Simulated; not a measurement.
# Si4Eu2Co3, r2SCAN: a self-consistent calculation at fixed positions

Program: an electronic-structure code (development build), plane waves with its own PAW datasets. The cell is a crystal's, with a point defect. It was generated, and needn't be a real material.

## Input

Lengths are in Å, energies in eV and positions fractional. Keys for the starting density, mixing and convergence are left out.

```yaml
crystal:
  lattice:
    - [-2.095521, 2.090236, 4.910336]
    - [4.189506, -0.003595, 0.000879]
    - [2.088332, 6.223836, -4.893389]
  atoms:
    - { symbol: Si, position: [0.029217, 0.330863, 0.306864] }
    - { symbol: Si, position: [0.527197, 0.396457, 0.805863] }
    - { symbol: Si, position: [0.346519, 0.534416, 0.141203] }
    - { symbol: Si, position: [0.884254, 0.519219, 0.706344] }
    - { symbol: Eu, position: [0.025946, 0.016484, 0.043048] }
    - { symbol: Eu, position: [0.53003, 0.06714, 0.501056] }
    - { symbol: Co, position: [0.680031, 0.274531, 0.125071] }
    - { symbol: Co, position: [0.425667, 0.773576, 0.876877] }
    - { symbol: Co, position: [0.861494, 0.696646, 0.387507] }
kpoints:
  mp_grid: { grid: [4, 5, 3], shift: [0.5, 0.5, 0.5] }
magnetization:
  spin_polarized: false
scf:
  occupations: { method: fermi_dirac }
  lower_state_search: standard
hamiltonian:
  pseudopotentials: { kind: paw }
  xc: r2scan
basis:
  ecutwfc: 500
```

## Result

- Free energy: -35495.7518 eV per cell, -3943.9724 eV per atom (its zero depends on the PAW datasets)
- Energy extrapolated to zero smearing: -35495.5668 eV per cell
- Valence electrons: 101
- k-points at the start of the run: 30
- Spin: not polarised

Electrons near each atom are the smooth valence density's integral over a sphere (radii in Å: Si 1.40, Eu 1.40, Co 1.39). The spheres may overlap, only waves up to 11 Å⁻¹ are summed, and the values aren't ionic charges.

| Atom | Electrons |
|---|---|
| Si 1 | 3.85 |
| Si 2 | 3.66 |
| Si 3 | 3.62 |
| Si 4 | 3.31 |
| Eu 5 | 14.91 |
| Eu 6 | 14.72 |
| Co 7 | 16.84 |
| Co 8 | 16.86 |
| Co 9 | 16.59 |

Long-wave Fourier components of the smooth valence density, as its integral over the cell times exp(-iG·r), in electrons:

| h k l | d, Å | Re | Im |
|---|---|---|---|
| 0 0 1 | 7.644 | 11.3 | -14.0 |
| 1 0 0 | 5.151 | -9.64 | 18.5 |
| 1 0 -1 | 4.907 | -16.4 | 6.52 |
| 0 1 0 | 3.854 | 11.3 | 5.06 |
| 1 -1 -1 | 3.853 | 20.4 | 19.6 |
| 1 0 1 | 3.833 | 16.8 | -23.7 |
| 0 0 2 | 3.822 | 19.2 | 7.23 |
| 1 -1 0 | 3.679 | -12.0 | -10.9 |
| 0 1 1 | 3.674 | -8.27 | -3.87 |
| 1 0 -2 | 3.544 | -7.70 | 4.33 |
| 0 1 -1 | 3.247 | 13.9 | -8.14 |
| 1 -1 -2 | 3.243 | 6.67 | -9.05 |
| 1 -1 1 | 2.953 | -14.5 | 8.14 |
| 0 1 2 | 2.948 | -17.9 | -6.06 |

This state isn't known to be the ground state.
